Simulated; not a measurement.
# CoCl, LDA: a self-consistent calculation at fixed positions

Program: an electronic-structure code (development build), plane waves with its own PAW datasets. The cell is a known structure type with other elements put in, at an estimated volume. It was generated, and needn't be a real material.

## Input

Lengths are in Å, energies in eV and positions fractional. Keys for the starting density, mixing and convergence are left out.

```yaml
crystal:
  lattice:
    - [0.0, 2.7563052, 2.7563052]
    - [2.7563052, 0.0, 2.7563052]
    - [2.7563052, 2.7563052, 0.0]
  atoms:
    - { symbol: Co, position: [0.0, 0.0, 0.0], spin: 3, spin_axis: [1.0, 0.0, 0.0] }
    - { symbol: Cl, position: [0.5, 0.5, 0.5] }
kpoints:
  mp_grid: { grid: [6, 6, 6], shift: [0.0, 0.0, 0.0] }
magnetization:
  noncollinear: true
  spin_orbit: false
  spin_spiral: { q: [0.0, 0.0, 0.0] }
scf:
  occupations: { method: fermi_dirac }
hamiltonian:
  pseudopotentials: { kind: paw }
  xc: lda
basis:
  ecutwfc: 420
```

## Result

- Free energy: -6105.1916 eV per cell, -3052.5958 eV per atom (its zero depends on the PAW datasets)
- Energy extrapolated to zero smearing: -6105.1062 eV per cell
- Valence electrons: 24
- k-points at the start of the run: 16
- Spin: spinor wavefunctions

Electrons near each atom are the smooth valence density's integral over a sphere (radii in Å: Co 1.39, Cl 1.28). The spheres may overlap, only waves up to 11 Å⁻¹ are summed, and the values aren't ionic charges. The spin moments are the program's own, under a smooth weight round each atom that overlaps its neighbours', so an atom can show some of a neighbour's spin and they needn't add up to the total. Each is in the spiral's frame at its atom.

| Atom | Electrons | Spin moment (x, y, z), μB |
|---|---|---|
| Co 1 | 15.87 | 1.88, 0.00, 0.00 |
| Cl 2 | 6.10 | 0.07, 0.00, 0.00 |

Long-wave Fourier components of the smooth valence density, as its integral over the cell times exp(-iG·r), in electrons:

| h k l | d, Å | Re | Im |
|---|---|---|---|
| 0 0 1 | 3.183 | 9.17 | 0.00 |
| 0 1 0 | 3.183 | 9.17 | 0.00 |
| 1 0 0 | 3.183 | 9.17 | 0.00 |
| 1 1 1 | 3.183 | 9.17 | 0.00 |
| 0 1 1 | 2.756 | 15.0 | 0.00 |
| 1 0 1 | 2.756 | 15.0 | 0.00 |
| 1 1 0 | 2.756 | 15.0 | 0.00 |
| 0 1 -1 | 1.949 | 10.7 | 0.00 |
| 1 0 -1 | 1.949 | 10.7 | 0.00 |
| 1 1 2 | 1.949 | 10.7 | 0.00 |
| 1 -1 0 | 1.949 | 10.7 | 0.00 |
| 1 2 1 | 1.949 | 10.7 | 0.00 |
| 2 1 1 | 1.949 | 10.7 | 0.00 |
| 0 1 2 | 1.662 | 7.56 | 0.00 |

This state isn't known to be the ground state.
